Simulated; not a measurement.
# SbKO6Mn6, PBE: a self-consistent calculation at fixed positions

Program: an electronic-structure code (development build), plane waves with its own PAW datasets. The cell is a known structure type with other elements put in, then strained and with its atoms displaced. It was generated, and needn't be a real material.

## Input

Lengths are in Å, energies in eV and positions fractional. Keys for the starting density, mixing and convergence are left out.

```yaml
crystal:
  lattice:
    - [4.191318, 2.408908, 2.456593]
    - [-4.181447, 2.403936, 2.444478]
    - [0.000629, -4.84808, 2.485745]
  atoms:
    - { symbol: Sb, position: [0.990936, 0.005398, 0.016822] }
    - { symbol: K, position: [0.512034, 0.471632, 0.507731] }
    - { symbol: O, position: [0.285543, 0.910717, 0.270116] }
    - { symbol: O, position: [0.285994, 0.289652, 0.896213] }
    - { symbol: O, position: [0.911867, 0.27716, 0.266333] }
    - { symbol: O, position: [0.72951, 0.097626, 0.718015] }
    - { symbol: O, position: [0.067975, 0.724407, 0.722116] }
    - { symbol: O, position: [0.728163, 0.713105, 0.102087] }
    - { symbol: Mn, position: [0.65474, 0.35304, 0.020145] }
    - { symbol: Mn, position: [0.011048, 0.658221, 0.330846] }
    - { symbol: Mn, position: [0.345511, 0.009049, 0.641955] }
    - { symbol: Mn, position: [0.3657, 0.664619, 0.998912] }
    - { symbol: Mn, position: [0.995081, 0.333812, 0.656724] }
    - { symbol: Mn, position: [0.65056, 0.998739, 0.325778] }
kpoints:
  mp_grid: { grid: [4, 4, 4], shift: [0.5, 0.0, 0.5] }
magnetization:
  spin_polarized: false
scf:
  occupations: { method: fermi_dirac }
  lower_state_search: "off"
hamiltonian:
  pseudopotentials: { kind: paw }
  xc: pbe
basis:
  ecutwfc: 420
```

## Result

- Free energy: -34806.2958 eV per cell, -2486.1640 eV per atom (its zero depends on the PAW datasets)
- Energy extrapolated to zero smearing: -34806.0211 eV per cell
- Valence electrons: 150
- k-points at the start of the run: 32
- Spin: not polarised

Electrons near each atom are the smooth valence density's integral over a sphere (radii in Å: Sb 1.40, K 1.40, O 0.95, Mn 1.40). The spheres may overlap, only waves up to 11 Å⁻¹ are summed, and the values aren't ionic charges.

| Atom | Electrons |
|---|---|
| Sb 1 | 13.58 |
| K 2 | 8.13 |
| O 3 | 5.84 |
| O 4 | 5.79 |
| O 5 | 5.86 |
| O 6 | 5.78 |
| O 7 | 5.70 |
| O 8 | 5.89 |
| Mn 9 | 15.63 |
| Mn 10 | 15.45 |
| Mn 11 | 15.22 |
| Mn 12 | 15.42 |
| Mn 13 | 15.41 |
| Mn 14 | 15.54 |

Long-wave Fourier components of the smooth valence density, as its integral over the cell times exp(-iG·r), in electrons:

| h k l | d, Å | Re | Im |
|---|---|---|---|
| 0 0 1 | 5.201 | 8.49 | -4.52 |
| 1 0 0 | 5.170 | 5.58 | 2.34 |
| 0 1 0 | 5.155 | 7.53 | -2.04 |
| 1 0 -1 | 4.190 | -23.1 | 2.47 |
| 1 -1 0 | 4.186 | -20.8 | -1.09 |
| 0 1 -1 | 4.186 | -24.8 | 4.19 |
| 1 0 1 | 3.300 | 10.6 | 2.95 |
| 0 1 1 | 3.295 | 10.5 | 1.24 |
| 1 1 0 | 3.279 | 11.0 | -1.36 |
| 1 -1 1 | 3.263 | 18.0 | 5.66 |
| 1 -1 -1 | 3.259 | 20.1 | 0.45 |
| 1 1 -1 | 3.243 | 18.4 | -0.11 |
| 0 0 2 | 2.600 | 1.50 | -7.71 |
| 2 0 0 | 2.585 | 9.55 | 1.85 |

This state isn't known to be the ground state.
